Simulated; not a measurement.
# CuCd2P2O8Rh4La2, r2SCAN: a self-consistent calculation at fixed positions

Program: an electronic-structure code (development build), plane waves with its own PAW datasets. The cell is a stack of two films. It was generated, and needn't be a real material.

## Input

Lengths are in Å, energies in eV and positions fractional. Keys for the starting density, mixing and convergence are left out.

```yaml
crystal:
  lattice:
    - [5.445451, -0.004494, -0.088862]
    - [2.160006, -4.693737, -0.079943]
    - [-0.184115, 0.110874, 11.331372]
  atoms:
    - { symbol: Cu, position: [0.608956, 0.140146, 0.511524] }
    - { symbol: Cd, position: [0.70502, 0.481366, 0.12957] }
    - { symbol: Cd, position: [0.266659, 0.839353, 0.350282] }
    - { symbol: P, position: [0.896071, 0.53813, 0.401606] }
    - { symbol: P, position: [0.07029, 0.766051, 0.07165] }
    - { symbol: O, position: [0.820805, 0.941859, 0.137806] }
    - { symbol: O, position: [0.161072, 0.366618, 0.340993] }
    - { symbol: O, position: [0.047025, 0.476545, 0.051287] }
    - { symbol: O, position: [0.880119, 0.822639, 0.419209] }
    - { symbol: O, position: [0.862492, 0.357362, 0.520197] }
    - { symbol: O, position: [0.469959, 0.864909, 0.522379] }
    - { symbol: O, position: [0.67741, 0.505417, 0.332694] }
    - { symbol: O, position: [0.280625, 0.775833, 0.159656] }
    - { symbol: Rh, position: [0.098355, 0.371478, 0.885774] }
    - { symbol: Rh, position: [0.605228, 0.341291, 0.869809] }
    - { symbol: Rh, position: [0.087766, 0.836281, 0.877191] }
    - { symbol: Rh, position: [0.901806, 0.187756, 0.681399] }
    - { symbol: La, position: [0.197278, 0.527369, 0.637261] }
    - { symbol: La, position: [0.537795, 0.853655, 0.724439] }
kpoints:
  mp_grid: { grid: [4, 4, 2], shift: [0.5, 0.0, 0.0] }
magnetization:
  spin_polarized: false
scf:
  occupations: { method: fermi_dirac }
  lower_state_search: "off"
hamiltonian:
  pseudopotentials: { kind: paw }
  xc: r2scan
basis:
  ecutwfc: 500
```

## Result

- Free energy: -67425.9693 eV per cell, -3548.7352 eV per atom (its zero depends on the PAW datasets)
- Energy extrapolated to zero smearing: -67425.8572 eV per cell
- Valence electrons: 207
- k-points at the start of the run: 16
- Spin: not polarised

Electrons near each atom are the smooth valence density's integral over a sphere (radii in Å: Cu 1.40, Cd 1.40, P 1.39, O 0.95, Rh 1.40, La 1.40). The spheres may overlap, only waves up to 11 Å⁻¹ are summed, and the values aren't ionic charges.

| Atom | Electrons |
|---|---|
| Cu 1 | 18.97 |
| Cd 2 | 18.64 |
| Cd 3 | 18.66 |
| P 4 | 10.16 |
| P 5 | 8.97 |
| O 6 | 5.91 |
| O 7 | 5.88 |
| O 8 | 5.97 |
| O 9 | 6.05 |
| O 10 | 5.83 |
| O 11 | 5.69 |
| O 12 | 6.03 |
| O 13 | 5.96 |
| Rh 14 | 16.48 |
| Rh 15 | 16.18 |
| Rh 16 | 16.49 |
| Rh 17 | 16.47 |
| La 18 | 8.36 |
| La 19 | 8.36 |

Long-wave Fourier components of the smooth valence density, as its integral over the cell times exp(-iG·r), in electrons:

| h k l | d, Å | Re | Im |
|---|---|---|---|
| 0 0 1 | 11.325 | -6.21 | 11.1 |
| 0 0 2 | 5.663 | 6.80 | 17.7 |
| 1 0 0 | 4.944 | 14.1 | 11.9 |
| 0 1 0 | 4.691 | -12.4 | -5.83 |
| 1 0 -1 | 4.567 | 20.8 | -14.0 |
| 1 0 1 | 4.496 | 18.0 | 4.53 |
| 1 1 0 | 4.460 | 28.8 | -8.28 |
| 0 1 -1 | 4.364 | -57.6 | -4.05 |
| 0 1 1 | 4.305 | 0.26 | 11.3 |
| 1 1 -1 | 4.204 | 23.5 | -2.14 |
| 1 1 1 | 4.097 | -9.56 | -2.32 |
| 0 0 3 | 3.775 | -23.2 | -2.82 |
| 1 0 -2 | 3.765 | -36.9 | 3.16 |
| 1 0 2 | 3.685 | 26.9 | 18.5 |

This state isn't known to be the ground state.
